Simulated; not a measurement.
# CsCrP2S7, r2SCAN +U: a self-consistent calculation at fixed positions

Program: an electronic-structure code (development build), plane waves with its own PAW datasets. The cell is a slab in vacuum. It was generated, and needn't be a real material.

## Input

Lengths are in Å, energies in eV and positions fractional. Keys for the starting density, mixing and convergence are left out.

```yaml
crystal:
  lattice:
    - [6.606018, 0.0, 0.0]
    - [-0.778141, 6.455397, 0.0]
    - [0.0, 0.0, 23.230399]
  atoms:
    - { symbol: Cs, position: [0.952965, 0.186318, 0.5373581] }
    - { symbol: Cr, position: [0.515585, 0.518503, 0.37831084] }
    - { symbol: P, position: [0.953117, 0.687247, 0.40973423] }
    - { symbol: P, position: [0.351913, 0.087653, 0.36589987] }
    - { symbol: S, position: [0.704928, 0.663775, 0.46330909] }
    - { symbol: S, position: [0.421776, 0.427191, 0.60281764] }
    - { symbol: S, position: [0.934137, 0.618598, 0.63410013] }
    - { symbol: S, position: [0.48494, 0.172016, 0.44072472] }
    - { symbol: S, position: [0.23017, 0.580462, 0.46087461] }
    - { symbol: S, position: [0.531703, 0.931661, 0.61728366] }
    - { symbol: S, position: [0.011284, 0.032308, 0.38399725] }
kpoints:
  mp_grid: { grid: [3, 3, 1], shift: [0.0, 0.0, 0.0] }
magnetization:
  spin_polarized: true
scf:
  occupations: { method: cold, width: 0.2248 }
hamiltonian:
  pseudopotentials: { kind: paw }
  xc: r2scan
  hubbard: { projectors: atomic, sites: [{ species: Cr, l: d, u_eff: 6.82 }] }
efield:
  axis: 3
  dipole_correction: true
  amplitude: -0.176
basis:
  ecutwfc: 500
```

## Result

- Free energy: -16920.3348 eV per cell, -1538.2123 eV per atom (its zero depends on the PAW datasets)
- Energy extrapolated to zero smearing: -16920.3318 eV per cell
- Valence electrons: 75
- k-points at the start of the run: 5
- Spin: collinear
- Total spin moment of the cell: about 1.1 μB

Electrons near each atom are the smooth valence density's integral over a sphere (radii in Å: Cs 1.40, Cr 1.40, P 1.39, S 1.32). The spheres may overlap, only waves up to 11 Å⁻¹ are summed, and the values aren't ionic charges. The spin moments are the program's own, from other spheres that don't overlap.

| Atom | Electrons | Spin moment, μB |
|---|---|---|
| Cs 1 | 6.68 | 0.01 |
| Cr 2 | 12.85 | -3.99 |
| P 3 | 4.58 | 0.02 |
| P 4 | 4.57 | -0.05 |
| S 5 | 5.39 | 0.13 |
| S 6 | 4.76 | 1.63 |
| S 7 | 4.76 | 1.66 |
| S 8 | 5.37 | 0.00 |
| S 9 | 5.12 | 0.24 |
| S 10 | 4.76 | 1.63 |
| S 11 | 5.25 | 0.02 |

Eigenvalues of the Hubbard occupation matrices (spin up; spin down):

- Cr 2 3d: 0.02 0.03 0.04 0.06 0.09; 0.90 0.97 0.99 0.99 0.99

Long-wave Fourier components of the smooth valence density, as its integral over the cell times exp(-iG·r), in electrons:

| h k l | d, Å | Re | Im |
|---|---|---|---|
| 0 0 1 | 23.230 | -60.5 | -10.7 |
| 0 0 2 | 11.615 | 25.7 | 16.5 |
| 0 0 3 | 7.744 | 9.00 | -15.4 |
| 1 0 0 | 6.559 | -9.96 | 0.81 |
| 0 1 0 | 6.455 | -11.2 | 1.31 |
| 1 0 1 | 6.312 | 4.26 | 4.88 |
| 1 0 -1 | 6.312 | 9.38 | -6.83 |
| 0 1 1 | 6.220 | 8.47 | 2.25 |
| 0 1 -1 | 6.220 | 9.51 | -3.00 |
| 0 0 4 | 5.808 | -26.6 | 9.38 |
| 1 0 2 | 5.711 | 3.96 | -6.99 |
| 1 0 -2 | 5.711 | -2.28 | 9.52 |
| 0 1 2 | 5.643 | -4.55 | -6.72 |
| 0 1 -2 | 5.643 | -2.41 | 3.28 |

This state isn't known to be the ground state.
